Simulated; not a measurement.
# I3CsGe, PBE: a self-consistent calculation at fixed positions

Program: an electronic-structure code (development build), plane waves with its own PAW datasets. The cell is strained, with displaced atoms. It was generated, and needn't be a real material.

## Input

Lengths are in Å, energies in eV and positions fractional. Keys for the starting density, mixing and convergence are left out.

```yaml
crystal:
  lattice:
    - [4.264463, 2.48748, 3.642728]
    - [-4.30576, 2.518177, 3.670584]
    - [0.005937, -4.954065, 3.621451]
  atoms:
    - { symbol: I, position: [0.531409, 0.022784, 0.552076] }
    - { symbol: I, position: [0.49603, 0.522223, 0.923377] }
    - { symbol: I, position: [0.986972, 0.47186, 0.462984] }
    - { symbol: Cs, position: [0.956157, 0.02736, 0.020324] }
    - { symbol: Ge, position: [0.524598, 0.511974, 0.541227] }
kpoints:
  mp_grid: { grid: [3, 3, 3], shift: [0.5, 0.5, 0.0] }
magnetization:
  spin_polarized: false
scf:
  occupations: { method: fermi_dirac, width: 0.1016 }
  lower_state_search: "off"
hamiltonian:
  pseudopotentials: { kind: paw }
  xc: pbe
basis:
  ecutwfc: 420
```

## Result

- Free energy: -32507.9516 eV per cell, -6501.5903 eV per atom (its zero depends on the PAW datasets)
- Energy extrapolated to zero smearing: -32507.9514 eV per cell
- Valence electrons: 74
- k-points at the start of the run: 14
- Spin: not polarised

Electrons near each atom are the smooth valence density's integral over a sphere (radii in Å: I 1.40, Cs 1.40, Ge 1.40). The spheres may overlap, only waves up to 11 Å⁻¹ are summed, and the values aren't ionic charges.

| Atom | Electrons |
|---|---|
| I 1 | 15.09 |
| I 2 | 15.21 |
| I 3 | 15.08 |
| Cs 4 | 6.67 |
| Ge 5 | 12.74 |

Long-wave Fourier components of the smooth valence density, as its integral over the cell times exp(-iG·r), in electrons:

| h k l | d, Å | Re | Im |
|---|---|---|---|
| 0 1 0 | 6.188 | -20.5 | -2.88 |
| 0 0 1 | 6.134 | -21.0 | 10.5 |
| 1 0 0 | 6.130 | -20.5 | 7.47 |
| 1 1 0 | 4.429 | 4.09 | -2.52 |
| 0 1 1 | 4.401 | 3.63 | 1.57 |
| 1 0 1 | 4.387 | 2.92 | -20.7 |
| 0 1 -1 | 4.313 | 5.75 | 6.21 |
| 1 0 -1 | 4.287 | 4.21 | 12.4 |
| 1 -1 0 | 4.285 | 2.60 | 5.33 |
| 1 1 1 | 3.645 | 25.3 | 7.30 |
| 1 1 -1 | 3.539 | 26.0 | -5.68 |
| 1 -1 1 | 3.516 | 25.0 | 8.85 |
| 1 -1 -1 | 3.509 | 25.8 | -3.87 |
| 0 2 0 | 3.094 | 42.4 | -4.78 |

This state isn't known to be the ground state.
